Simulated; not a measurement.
# Ge2Lu2S2, PBE: a self-consistent calculation at fixed positions

Program: an electronic-structure code (development build), plane waves with its own PAW datasets. The cell is a known structure type with other elements put in, at an estimated volume. It was generated, and needn't be a real material.

## Input

Lengths are in Å, energies in eV and positions fractional. Keys for the starting density, mixing and convergence are left out.

```yaml
crystal:
  lattice:
    - [0.0, 3.839916, 0.0]
    - [3.839916, 0.0, 0.0]
    - [1.919958, 1.919958, -8.34973]
  atoms:
    - { symbol: Ge, position: [0.5, 0.0, 0.0] }
    - { symbol: Ge, position: [0.0, 0.5, 0.0] }
    - { symbol: Lu, position: [0.1394, 0.1394, 0.7212] }
    - { symbol: Lu, position: [0.8606, 0.8606, 0.2788] }
    - { symbol: S, position: [0.3113, 0.3113, 0.3774] }
    - { symbol: S, position: [0.6887, 0.6887, 0.6226] }
kpoints:
  mp_grid: { grid: [5, 5, 2], shift: [0.5, 0.5, 0.5] }
magnetization:
  spin_polarized: false
scf:
  occupations: { method: fermi_dirac }
  lower_state_search: "off"
hamiltonian:
  pseudopotentials: { kind: paw }
  xc: pbe
basis:
  ecutwfc: 420
```

## Result

- Free energy: -39866.0319 eV per cell, -6644.3387 eV per atom (its zero depends on the PAW datasets)
- Energy extrapolated to zero smearing: -39865.9962 eV per cell
- Valence electrons: 90
- k-points at the start of the run: 15
- Spin: not polarised

Electrons near each atom are the smooth valence density's integral over a sphere (radii in Å: Ge 1.40, Lu 1.40, S 1.32). The spheres may overlap, only waves up to 11 Å⁻¹ are summed, and the values aren't ionic charges.

| Atom | Electrons |
|---|---|
| Ge 1 | 12.94 |
| Ge 2 | 12.94 |
| Lu 3 | 22.80 |
| Lu 4 | 22.80 |
| S 5 | 5.36 |
| S 6 | 5.36 |

Long-wave Fourier components of the smooth valence density, as its integral over the cell times exp(-iG·r), in electrons:

| h k l | d, Å | Re | Im |
|---|---|---|---|
| 0 0 1 | 8.350 | 10.1 | 0.00 |
| 0 0 2 | 4.175 | -14.7 | 0.00 |
| 0 1 0 | 3.742 | 21.9 | 0.00 |
| 0 1 1 | 3.742 | 21.9 | 0.00 |
| 1 0 0 | 3.742 | 21.9 | 0.00 |
| 1 0 1 | 3.742 | 21.9 | 0.00 |
| 0 1 2 | 3.161 | -25.4 | 0.00 |
| 0 1 -1 | 3.161 | -25.4 | 0.00 |
| 1 0 2 | 3.161 | -25.4 | 0.00 |
| 1 0 -1 | 3.161 | -25.4 | 0.00 |
| 0 0 3 | 2.783 | 38.2 | 0.00 |
| 1 1 1 | 2.715 | 18.5 | 0.00 |
| 1 -1 0 | 2.715 | 18.5 | 0.00 |
| 1 1 0 | 2.582 | -26.0 | 0.00 |

This state isn't known to be the ground state.
